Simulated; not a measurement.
# Pb4Se2H10, a composed functional: a self-consistent calculation at fixed positions

Program: an electronic-structure code (development build), plane waves with its own PAW datasets. The cell is a known structure type with other elements put in, at an estimated volume, with no exact symmetry. It was generated, and needn't be a real material.

## Input

Lengths are in Å, energies in eV and positions fractional. Keys for the starting density, mixing and convergence are left out.

```yaml
crystal:
  lattice:
    - [-0.02819719, 5.48911072, 0.01179752]
    - [6.77135063, -2.77862461, -0.08185795]
    - [3.10847861, -0.02849971, -6.25543731]
  atoms:
    - { symbol: Pb, position: [0.13564, 0.289217, 0.898254] }
    - { symbol: Pb, position: [0.879466, 0.688642, 0.095818] }
    - { symbol: Pb, position: [0.547252, 0.047321, 0.760632] }
    - { symbol: Pb, position: [0.484954, 0.94335, 0.278957] }
    - { symbol: Se, position: [0.834432, 0.651963, 0.659348] }
    - { symbol: Se, position: [0.158456, 0.346426, 0.35795] }
    - { symbol: H, position: [0.124137, 0.224277, 0.573213] }
    - { symbol: H, position: [0.896483, 0.797019, 0.403843] }
    - { symbol: H, position: [0.072458, 0.703017, 0.758543] }
    - { symbol: H, position: [0.380455, 0.310866, 0.257156] }
    - { symbol: H, position: [0.946119, 0.295955, 0.245272] }
    - { symbol: H, position: [0.668255, 0.696493, 0.774866] }
    - { symbol: H, position: [0.741093, 0.439842, 0.712067] }
    - { symbol: H, position: [0.279831, 0.579676, 0.284416] }
    - { symbol: H, position: [0.248499, 0.004484, 0.021988] }
    - { symbol: H, position: [0.765346, 0.010121, 0.993059] }
kpoints:
  mp_grid: { grid: [4, 3, 3], shift: [0.5, 0.5, 0.5] }
magnetization:
  spin_polarized: false
scf:
  occupations: { method: cold, width: 0.0663 }
  lower_state_search: "off"
hamiltonian:
  pseudopotentials: { kind: paw }
  xc:
    exchange: { pbe: { weight: 1.0, kappa: 0.682, mu: 0.24 } }
    correlation: pbe
basis:
  ecutwfc: 420
```

## Result

- Free energy: -58836.7887 eV per cell, -3677.2993 eV per atom (its zero depends on the PAW datasets)
- Energy extrapolated to zero smearing: -58836.7882 eV per cell
- Valence electrons: 98
- k-points at the start of the run: 18
- Spin: not polarised

Electrons near each atom are the smooth valence density's integral over a sphere (radii in Å: Pb 1.40, Se 1.40, H 0.66). The spheres may overlap, only waves up to 11 Å⁻¹ are summed, and the values aren't ionic charges.

| Atom | Electrons |
|---|---|
| Pb 1 | 12.01 |
| Pb 2 | 11.98 |
| Pb 3 | 12.02 |
| Pb 4 | 11.98 |
| Se 5 | 15.86 |
| Se 6 | 15.89 |
| H 7 | 0.80 |
| H 8 | 0.62 |
| H 9 | 0.70 |
| H 10 | 0.64 |
| H 11 | 0.73 |
| H 12 | 0.73 |
| H 13 | 0.85 |
| H 14 | 0.74 |
| H 15 | 0.60 |
| H 16 | 0.63 |

Long-wave Fourier components of the smooth valence density, as its integral over the cell times exp(-iG·r), in electrons:

| h k l | d, Å | Re | Im |
|---|---|---|---|
| 0 0 1 | 6.220 | 1.33 | 1.17 |
| 0 1 0 | 6.017 | -1.88 | 0.08 |
| 0 1 1 | 5.857 | 3.83 | 0.47 |
| 1 -1 0 | 5.008 | 0.83 | 1.65 |
| 1 0 0 | 4.980 | 9.63 | 1.77 |
| 1 -1 -1 | 4.330 | -11.1 | -4.09 |
| 1 0 1 | 4.294 | -11.1 | 1.16 |
| 0 1 -1 | 3.586 | 5.96 | 0.00 |
| 1 0 -1 | 3.579 | 16.8 | 0.67 |
| 1 -1 1 | 3.578 | 13.7 | -1.17 |
| 0 1 2 | 3.484 | 21.3 | 2.42 |
| 1 -2 -1 | 3.454 | 0.63 | 3.92 |
| 1 1 1 | 3.418 | 1.00 | 0.28 |
| 0 2 1 | 3.377 | 18.2 | -4.46 |

This state isn't known to be the ground state.
